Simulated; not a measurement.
# Cu2S4SnFe, a composed functional: a self-consistent calculation at fixed positions

Program: an electronic-structure code (development build), plane waves with its own PAW datasets. The cell is strained, with displaced atoms. It was generated, and needn't be a real material.

## Input

Lengths are in Å, energies in eV and positions fractional. Keys for the starting density, mixing and convergence are left out.

```yaml
crystal:
  lattice:
    - [5.359368, 0.044236, -0.029865]
    - [0.044236, 5.305693, 0.039235]
    - [-0.029865, 0.039235, 5.327753]
  atoms:
    - { symbol: Cu, position: [0.013257, 0.526316, 0.521955] }
    - { symbol: Cu, position: [0.498403, 0.991952, 0.495203] }
    - { symbol: S, position: [0.276898, 0.215288, 0.25557] }
    - { symbol: S, position: [0.304003, 0.749803, 0.77528] }
    - { symbol: S, position: [0.727711, 0.72707, 0.25516] }
    - { symbol: S, position: [0.729262, 0.248071, 0.754305] }
    - { symbol: Sn, position: [0.997105, 0.019731, 0.012265] }
    - { symbol: Fe, position: [0.473983, 0.502336, 0.03082] }
kpoints:
  mp_grid: { grid: [2, 2, 2], shift: [0, 0, 0] }
magnetization:
  spin_polarized: false
scf:
  occupations: { method: fermi_dirac }
hamiltonian:
  pseudopotentials: { kind: paw }
  xc:
    exchange: hjs_pbesol
    correlation: pbesol
    exx: { coeff: 0.217, omega: 0.154 }
basis:
  ecutwfc: 420
```

## Result

The hybrid ran on the mesh above. Its free energy and density were then corrected to a 4×4×4 mesh, by adding the change that a PBEsol run showed between the two meshes.

- Free energy: -27179.9999 eV per cell, -3397.5000 eV per atom (its zero depends on the PAW datasets)
- Valence electrons: 92
- k-points at the start of the run: 8
- Spin: not polarised

Electrons near each atom are the smooth valence density's integral over a sphere (radii in Å: Cu 1.40, S 1.32, Sn 1.40, Fe 1.40). The spheres may overlap, only waves up to 11 Å⁻¹ are summed, and the values aren't ionic charges.

| Atom | Electrons |
|---|---|
| Cu 1 | 18.48 |
| Cu 2 | 19.11 |
| S 3 | 5.74 |
| S 4 | 5.60 |
| S 5 | 5.52 |
| S 6 | 5.46 |
| Sn 7 | 12.52 |
| Fe 8 | 16.07 |

Long-wave Fourier components of the smooth valence density, as the integral over the cell of the density times exp(-iG·r), in electrons:

| h k l | d, Å | Re | Im |
|---|---|---|---|
| 1 0 0 | 5.359 | -6.28 | -3.44 |
| 0 0 1 | 5.327 | -8.68 | -1.77 |
| 0 1 0 | 5.305 | -2.33 | 2.63 |
| 1 1 0 | 3.802 | -9.51 | 1.88 |
| 1 0 -1 | 3.800 | -2.44 | -4.54 |
| 0 1 1 | 3.787 | -3.75 | -5.08 |
| 1 0 1 | 3.757 | -3.30 | 3.01 |
| 1 -1 0 | 3.739 | -9.92 | 2.32 |
| 0 1 -1 | 3.731 | -3.09 | -2.69 |
| 1 1 1 | 3.098 | 48.5 | 4.36 |
| 1 1 -1 | 3.091 | 49.7 | -8.41 |
| 1 -1 -1 | 3.087 | 49.1 | 18.9 |
| 1 -1 1 | 3.034 | 46.7 | -10.8 |
| 2 0 0 | 2.679 | 37.2 | 2.54 |

This state isn't known to be the ground state. Spin polarisation was switched off, and a magnetic state may lie much lower.
